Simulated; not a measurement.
# O6Sr2Re, r2SCAN: a self-consistent calculation at fixed positions

Program: an electronic-structure code (development build), plane waves with its own PAW datasets. The cell is a crystal's, with a point defect. It was generated, and needn't be a real material.

## Input

Lengths are in Å, energies in eV and positions fractional. Keys for the starting density, mixing and convergence are left out.

```yaml
crystal:
  lattice:
    - [-0.011518, 4.170188, 4.201387]
    - [3.887675, 0.083844, 4.106024]
    - [4.037073, 4.224224, -0.065554]
  atoms:
    - { symbol: O, position: [0.702622, 0.201702, 0.291595] }
    - { symbol: O, position: [0.200214, 0.755316, 0.27352] }
    - { symbol: O, position: [0.25414, 0.778493, 0.690507] }
    - { symbol: O, position: [0.72402, 0.259927, 0.71329] }
    - { symbol: O, position: [0.230023, 0.267594, 0.77304] }
    - { symbol: O, position: [0.75225, 0.753926, 0.195052] }
    - { symbol: Sr, position: [0.249984, 0.237895, 0.239795] }
    - { symbol: Sr, position: [0.739168, 0.746673, 0.738017] }
    - { symbol: Re, position: [0.011418, 0.955403, 0.028954] }
kpoints:
  mp_grid: { grid: [4, 4, 4], shift: [0.0, 0.0, 0.0] }
magnetization:
  spin_polarized: false
scf:
  occupations: { method: tetrahedron }
  lower_state_search: "off"
hamiltonian:
  pseudopotentials: { kind: paw }
  xc: r2scan
basis:
  ecutwfc: 500
```

## Result

- Free energy: -21402.2235 eV per cell, -2378.0248 eV per atom (its zero depends on the PAW datasets)
- Valence electrons: 71
- k-points at the start of the run: 36
- Spin: not polarised

Electrons near each atom are the smooth valence density's integral over a sphere (radii in Å: O 0.95, Sr 1.40, Re 1.40). The spheres may overlap, only waves up to 11 Å⁻¹ are summed, and the values aren't ionic charges.

| Atom | Electrons |
|---|---|
| O 1 | 5.53 |
| O 2 | 5.67 |
| O 3 | 5.47 |
| O 4 | 5.38 |
| O 5 | 5.47 |
| O 6 | 5.58 |
| Sr 7 | 7.95 |
| Sr 8 | 7.95 |
| Re 9 | 13.80 |

Long-wave Fourier components of the smooth valence density, as its integral over the cell times exp(-iG·r), in electrons:

| h k l | d, Å | Re | Im |
|---|---|---|---|
| 0 0 1 | 4.840 | 8.11 | -1.95 |
| 1 0 0 | 4.752 | 10.4 | -0.73 |
| 1 1 1 | 4.735 | 8.71 | 0.12 |
| 0 1 0 | 4.605 | 12.8 | 3.10 |
| 1 1 0 | 4.184 | 6.76 | 5.10 |
| 1 0 1 | 4.153 | 8.05 | -3.16 |
| 0 1 1 | 3.964 | 7.77 | -1.41 |
| 2 1 1 | 2.960 | 8.12 | -0.68 |
| 1 0 -1 | 2.936 | 8.90 | 1.92 |
| 0 1 -1 | 2.936 | 6.38 | 5.52 |
| 1 1 2 | 2.918 | 7.86 | -2.64 |
| 1 2 1 | 2.822 | 7.91 | 2.81 |
| 1 -1 0 | 2.820 | 7.32 | -4.70 |
| 1 1 -1 | 2.540 | -3.39 | 1.87 |

This state isn't known to be the ground state.
